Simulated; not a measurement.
# BePb4P2, a composed functional: a self-consistent calculation at fixed positions

Program: an electronic-structure code (development build), plane waves with its own PAW datasets. The cell is a known structure type with other elements put in, then strained and with its atoms displaced. It was generated, and needn't be a real material.

## Input

Lengths are in Å, energies in eV and positions fractional. Keys for the starting density, mixing and convergence are left out.

```yaml
crystal:
  lattice:
    - [2.706245, 4.63455, -0.042299]
    - [-2.695824, 4.628534, -0.000623]
    - [-0.066568, -3.125208, 8.097544]
  atoms:
    - { symbol: Be, position: [0.995133, 0.014247, 0.029167] }
    - { symbol: Pb, position: [0.393612, 0.358992, 0.119741] }
    - { symbol: Pb, position: [0.620891, 0.601728, 0.850322] }
    - { symbol: P, position: [0.129324, 0.109802, 0.234424] }
    - { symbol: P, position: [0.958473, 0.921756, 0.76601] }
    - { symbol: Pb, position: [0.21108, 0.206053, 0.617795] }
    - { symbol: Pb, position: [0.756658, 0.809311, 0.354693] }
kpoints:
  mp_grid: { grid: [2, 2, 1], shift: [0, 0, 0] }
magnetization:
  spin_polarized: false
scf:
  occupations: { method: methfessel_paxton, width: 0.0252 }
hamiltonian:
  pseudopotentials: { kind: paw }
  xc:
    exchange: pbe
    correlation: pbe
    exx: [{ coeff: 0.338, omega: 0.625 }, { coeff: 0.033 }]
basis:
  ecutwfc: 420
```

## Result

The hybrid ran on the mesh above. Its free energy and density were then corrected to a 4×4×3 mesh, by adding the change that a PBE run showed between the two meshes.

- Free energy: -49245.2622 eV per cell, -7035.0375 eV per atom (its zero depends on the PAW datasets)
- Valence electrons: 68
- k-points at the start of the run: 4
- Spin: not polarised

Electrons near each atom are the smooth valence density's integral over a sphere (radii in Å: Be 1.31, Pb 1.40, P 1.39). The spheres may overlap, only waves up to 11 Å⁻¹ are summed, and the values aren't ionic charges.

| Atom | Electrons |
|---|---|
| Be 1 | 2.42 |
| Pb 2 | 11.89 |
| Pb 3 | 11.87 |
| P 4 | 4.61 |
| P 5 | 4.23 |
| Pb 6 | 11.83 |
| Pb 7 | 11.85 |

Long-wave Fourier components of the smooth valence density, as its integral over the cell times exp(-iG·r), in electrons:

| h k l | d, Å | Re | Im |
|---|---|---|---|
| 0 0 1 | 8.082 | 2.19 | -0.22 |
| 0 1 0 | 4.585 | -1.67 | -2.80 |
| 1 0 0 | 4.571 | -6.07 | -0.49 |
| 1 1 -1 | 4.557 | -1.57 | -2.03 |
| 1 0 -1 | 4.385 | -12.1 | -1.01 |
| 0 1 -1 | 4.338 | -12.2 | 2.20 |
| 1 1 0 | 4.313 | -12.3 | -1.90 |
| 0 0 2 | 4.041 | -8.62 | -1.08 |
| 0 1 1 | 3.711 | -10.5 | -3.58 |
| 1 1 -2 | 3.697 | -8.86 | 1.58 |
| 1 0 1 | 3.668 | -7.88 | 1.58 |
| 1 0 -2 | 3.395 | 25.8 | -2.80 |
| 0 1 -2 | 3.346 | 25.2 | -3.58 |
| 1 1 1 | 3.334 | 25.5 | 5.52 |

This state isn't known to be the ground state.
